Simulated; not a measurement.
# B2La2N2Ni2, r2SCAN50: a self-consistent calculation at fixed positions

Program: an electronic-structure code (development build), plane waves with its own PAW datasets. The cell is strained, with displaced atoms. It was generated, and needn't be a real material.

## Input

Lengths are in Å, energies in eV and positions fractional. Keys for the starting density, mixing and convergence are left out.

```yaml
crystal:
  lattice:
    - [3.753235, 0.014302, 0.008459]
    - [0.014302, 3.793389, -0.005597]
    - [0.017327, -0.011464, 7.671948]
  atoms:
    - { symbol: B, position: [0.764255, 0.790276, 0.434833] }
    - { symbol: B, position: [0.273873, 0.232761, 0.581182] }
    - { symbol: La, position: [0.26942, 0.260095, 0.16575] }
    - { symbol: La, position: [0.76806, 0.780327, 0.854655] }
    - { symbol: "N", position: [0.751751, 0.77711, 0.169879] }
    - { symbol: "N", position: [0.266592, 0.259364, 0.817278] }
    - { symbol: Ni, position: [0.764531, 0.246595, 0.477097] }
    - { symbol: Ni, position: [0.300571, 0.775897, 0.504591] }
kpoints:
  mp_grid: { grid: [3, 3, 2], shift: [0, 0, 0] }
magnetization:
  spin_polarized: false
scf:
  occupations: { method: fermi_dirac }
hamiltonian:
  pseudopotentials: { kind: paw }
  xc: r2scan50
basis:
  ecutwfc: 500
```

## Result

The hybrid ran on the mesh above. Its free energy and density were then corrected to a 5×5×3 mesh, by adding the change that an r2SCAN run showed between the two meshes.

- Free energy: -25293.5108 eV per cell, -3161.6889 eV per atom (its zero depends on the PAW datasets)
- Valence electrons: 74
- k-points at the start of the run: 10
- Spin: not polarised

Electrons near each atom are the smooth valence density's integral over a sphere (radii in Å: B 1.15, La 1.40, N 1.02, Ni 1.38). The spheres may overlap, only waves up to 11 Å⁻¹ are summed, and the values aren't ionic charges.

| Atom | Electrons |
|---|---|
| B 1 | 3.22 |
| B 2 | 3.00 |
| La 3 | 8.17 |
| La 4 | 8.17 |
| N 5 | 4.79 |
| N 6 | 4.80 |
| Ni 7 | 18.58 |
| Ni 8 | 18.61 |

Long-wave Fourier components of the smooth valence density, as its integral over the cell times exp(-iG·r), in electrons:

| h k l | d, Å | Re | Im |
|---|---|---|---|
| 0 0 1 | 7.672 | -24.5 | -2.23 |
| 0 0 2 | 3.836 | 22.9 | 3.39 |
| 0 1 0 | 3.793 | 4.63 | -0.37 |
| 1 0 0 | 3.753 | -3.89 | 0.78 |
| 0 1 -1 | 3.404 | -0.33 | 0.58 |
| 0 1 1 | 3.396 | -4.84 | 0.89 |
| 1 0 1 | 3.377 | 5.97 | 0.22 |
| 1 0 -1 | 3.365 | 0.44 | 0.14 |
| 0 1 -2 | 2.701 | 0.48 | 1.49 |
| 0 1 2 | 2.693 | 4.52 | 1.94 |
| 1 0 2 | 2.689 | -9.45 | 2.64 |
| 1 1 0 | 2.678 | 9.92 | -3.89 |
| 1 0 -2 | 2.677 | 4.04 | 0.25 |
| 1 -1 0 | 2.658 | -11.0 | 3.79 |

This state isn't known to be the ground state.
